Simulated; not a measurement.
# S2Na, r2SCAN: a self-consistent calculation at fixed positions

Program: an electronic-structure code (development build), plane waves with its own PAW datasets. The cell is a crystal's, with a point defect. It was generated, and needn't be a real material.

## Input

Lengths are in Å, energies in eV and positions fractional. Keys for the starting density, mixing and convergence are left out.

```yaml
crystal:
  lattice:
    - [3.818016, -0.022093, -0.002504]
    - [-1.928141, 3.270956, 0.020375]
    - [-1.919655, 1.135332, 6.377331]
  atoms:
    - { symbol: S, position: [0.281604, 0.74088, 0.755421] }
    - { symbol: S, position: [0.721719, 0.243141, 0.23277] }
    - { symbol: Na, position: [0.497608, 0.515914, 0.495535] }
kpoints:
  mp_grid: { grid: [6, 6, 3], shift: [0.0, 0.5, 0.0] }
magnetization:
  spin_polarized: false
scf:
  occupations: { method: gaussian, width: 0.0661 }
  lower_state_search: "off"
hamiltonian:
  pseudopotentials: { kind: paw }
  xc: r2scan
basis:
  ecutwfc: 500
```

## Result

- Free energy: -3297.9437 eV per cell, -1099.3146 eV per atom (its zero depends on the PAW datasets)
- Energy extrapolated to zero smearing: -3297.9371 eV per cell
- Valence electrons: 21
- k-points at the start of the run: 54
- Spin: not polarised

Electrons near each atom are the smooth valence density's integral over a sphere (radii in Å: S 1.32, Na 1.40). The spheres may overlap, only waves up to 11 Å⁻¹ are summed, and the values aren't ionic charges.

| Atom | Electrons |
|---|---|
| S 1 | 4.86 |
| S 2 | 4.85 |
| Na 3 | 8.41 |

Long-wave Fourier components of the smooth valence density, as its integral over the cell times exp(-iG·r), in electrons:

| h k l | d, Å | Re | Im |
|---|---|---|---|
| 0 0 1 | 6.369 | -7.42 | -0.20 |
| 1 -1 -1 | 3.267 | -6.10 | -0.68 |
| 1 0 0 | 3.233 | -7.89 | -0.10 |
| 0 1 0 | 3.207 | -6.79 | 0.69 |
| 0 0 2 | 3.185 | 1.36 | -0.02 |
| 1 -1 0 | 3.122 | 1.47 | 1.10 |
| 0 1 1 | 3.096 | 1.45 | -0.95 |
| 1 0 -1 | 3.096 | 1.50 | 0.16 |
| 1 -1 -2 | 2.730 | 10.4 | -0.18 |
| 1 0 1 | 2.709 | 10.3 | 0.38 |
| 0 1 -1 | 2.678 | 10.3 | -0.75 |
| 0 1 2 | 2.494 | -6.47 | 0.23 |
| 1 -1 1 | 2.494 | -6.84 | -0.86 |
| 1 0 -2 | 2.482 | -5.86 | 0.23 |

This state isn't known to be the ground state.
